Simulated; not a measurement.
# LiBH4Ir4, PBEsol with spin-orbit coupling: a self-consistent calculation at fixed positions

Program: an electronic-structure code (development build), plane waves with its own PAW datasets. The cell is a known structure type with other elements put in, at an estimated volume. It was generated, and needn't be a real material.

## Input

Lengths are in Å, energies in eV and positions fractional. Keys for the starting density, mixing and convergence are left out.

```yaml
crystal:
  lattice:
    - [6.064532, 0.0, 0.0]
    - [0.0, 6.064532, 0.0]
    - [0.0, 0.0, 6.064532]
  atoms:
    - { symbol: Li, position: [0.5, 0.5, 0.5] }
    - { symbol: B, position: [0.0, 0.0, 0.0] }
    - { symbol: H, position: [0.83314, 0.16686, 0.16686] }
    - { symbol: H, position: [0.16686, 0.16686, 0.83314] }
    - { symbol: H, position: [0.16686, 0.83314, 0.16686] }
    - { symbol: H, position: [0.83314, 0.83314, 0.83314] }
    - { symbol: Ir, position: [0.7129, 0.2871, 0.2871] }
    - { symbol: Ir, position: [0.2871, 0.2871, 0.7129] }
    - { symbol: Ir, position: [0.2871, 0.7129, 0.2871] }
    - { symbol: Ir, position: [0.7129, 0.7129, 0.7129] }
kpoints:
  mp_grid: { grid: [3, 3, 3], shift: [0.5, 0.5, 0.5] }
magnetization:
  noncollinear: true
  spin_orbit: true
scf:
  occupations: { method: methfessel_paxton, width: 0.1705 }
hamiltonian:
  pseudopotentials: { kind: paw_fr }
  xc: pbesol
basis:
  ecutwfc: 420
```

## Result

- Free energy: -47706.2643 eV per cell, -4770.6264 eV per atom (its zero depends on the PAW datasets)
- Energy extrapolated to zero smearing: -47706.2583 eV per cell
- Valence electrons: 78
- k-points at the start of the run: 4
- Spin: spinor wavefunctions, with every site's spin moment under 0.01 μB

Electrons near each atom are the smooth valence density's integral over a sphere (radii in Å: Li 1.40, B 1.15, H 0.66, Ir 1.40). The spheres may overlap, only waves up to 11 Å⁻¹ are summed, and the values aren't ionic charges.

| Atom | Electrons |
|---|---|
| Li 1 | 3.86 |
| B 2 | 2.01 |
| H 3 | 1.15 |
| H 4 | 1.15 |
| H 5 | 1.15 |
| H 6 | 1.15 |
| Ir 7 | 15.87 |
| Ir 8 | 15.87 |
| Ir 9 | 15.87 |
| Ir 10 | 15.87 |

Long-wave Fourier components of the smooth valence density, as its integral over the cell times exp(-iG·r), in electrons:

| h k l | d, Å | Re | Im |
|---|---|---|---|
| 0 0 1 | 6.064 | -12.0 | 0.00 |
| 0 1 0 | 6.064 | -12.0 | 0.00 |
| 1 0 0 | 6.064 | -12.0 | 0.00 |
| 0 1 1 | 4.288 | 7.50 | 0.00 |
| 0 1 -1 | 4.288 | 7.50 | 0.00 |
| 1 0 1 | 4.288 | 7.50 | 0.00 |
| 1 0 -1 | 4.288 | 7.50 | 0.00 |
| 1 1 0 | 4.288 | 7.50 | 0.00 |
| 1 -1 0 | 4.288 | 7.50 | 0.00 |
| 1 1 1 | 3.501 | -0.71 | -43.5 |
| 1 1 -1 | 3.501 | -0.71 | 43.5 |
| 1 -1 1 | 3.501 | -0.71 | 43.5 |
| 1 -1 -1 | 3.501 | -0.71 | -43.5 |
| 0 0 2 | 3.032 | -34.3 | 0.00 |

A later search on this cell and these settings reached a state 42 meV per atom lower, so the state above isn't the ground state.
